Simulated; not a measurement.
# Ag4NiSi2Se7, revPBE: a self-consistent calculation at fixed positions

Program: an electronic-structure code (development build), plane waves with its own PAW datasets. The cell is a known structure type with other elements put in, then strained and with its atoms displaced. It was generated, and needn't be a real material.

## Input

Lengths are in Å, energies in eV and positions fractional. Keys for the starting density, mixing and convergence are left out.

```yaml
crystal:
  lattice:
    - [0.095145, 5.567679, -0.021763]
    - [6.168918, -2.680412, 0.012942]
    - [1.329499, 0.055227, -8.641628]
  atoms:
    - { symbol: Ag, position: [0.71779, 0.41731, 0.859027] }
    - { symbol: Ag, position: [0.292662, 0.576205, 0.13578] }
    - { symbol: Ni, position: [0.992395, 0.992905, 0.005015] }
    - { symbol: Ag, position: [0.172875, 0.299378, 0.56152] }
    - { symbol: Ag, position: [0.8762, 0.716245, 0.435509] }
    - { symbol: Si, position: [0.403292, 0.84817, 0.711598] }
    - { symbol: Si, position: [0.570125, 0.159109, 0.282998] }
    - { symbol: Se, position: [0.059188, 0.572223, 0.655281] }
    - { symbol: Se, position: [0.485736, 0.424669, 0.347762] }
    - { symbol: Se, position: [0.332685, 0.11996, 0.782579] }
    - { symbol: Se, position: [0.195728, 0.876592, 0.215387] }
    - { symbol: Se, position: [0.620565, 0.723104, 0.905366] }
    - { symbol: Se, position: [0.88125, 0.274401, 0.091834] }
    - { symbol: Se, position: [0.719846, 0.001241, 0.502982] }
kpoints:
  mp_grid: { grid: [4, 3, 2], shift: [0.0, 0.5, 0.0] }
magnetization:
  spin_polarized: false
scf:
  occupations: { method: fermi_dirac, width: 0.0386 }
  lower_state_search: "off"
hamiltonian:
  pseudopotentials: { kind: paw }
  xc: revpbe
basis:
  ecutwfc: 420
```

## Result

- Free energy: -75818.4567 eV per cell, -5415.6040 eV per atom (its zero depends on the PAW datasets)
- Energy extrapolated to zero smearing: -75818.4318 eV per cell
- Valence electrons: 214
- k-points at the start of the run: 14
- Spin: not polarised

Electrons near each atom are the smooth valence density's integral over a sphere (radii in Å: Ag 1.40, Ni 1.38, Si 1.40, Se 1.40). The spheres may overlap, only waves up to 11 Å⁻¹ are summed, and the values aren't ionic charges.

| Atom | Electrons |
|---|---|
| Ag 1 | 18.37 |
| Ag 2 | 18.30 |
| Ni 3 | 17.49 |
| Ag 4 | 18.33 |
| Ag 5 | 18.31 |
| Si 6 | 3.79 |
| Si 7 | 3.76 |
| Se 8 | 15.45 |
| Se 9 | 15.46 |
| Se 10 | 15.33 |
| Se 11 | 15.27 |
| Se 12 | 15.26 |
| Se 13 | 15.31 |
| Se 14 | 15.22 |

Long-wave Fourier components of the smooth valence density, as its integral over the cell times exp(-iG·r), in electrons:

| h k l | d, Å | Re | Im |
|---|---|---|---|
| 0 0 1 | 8.642 | 5.09 | 0.21 |
| 0 1 0 | 6.142 | -14.0 | 0.34 |
| 0 1 1 | 5.408 | 19.2 | -0.33 |
| 1 0 0 | 5.132 | 17.8 | -1.21 |
| 1 -1 0 | 5.009 | 17.3 | -3.95 |
| 0 1 -1 | 4.683 | -7.72 | 1.44 |
| 1 0 1 | 4.555 | -12.2 | 2.06 |
| 1 -1 -1 | 4.441 | -13.4 | 3.52 |
| 0 0 2 | 4.321 | 18.4 | -1.31 |
| 1 0 -1 | 4.282 | 7.65 | 5.49 |
| 1 -1 1 | 4.234 | 5.22 | -0.76 |
| 0 1 2 | 3.817 | 4.37 | -0.11 |
| 1 0 2 | 3.426 | -17.2 | -1.26 |
| 1 -1 -2 | 3.364 | -15.8 | 1.18 |

This state isn't known to be the ground state.
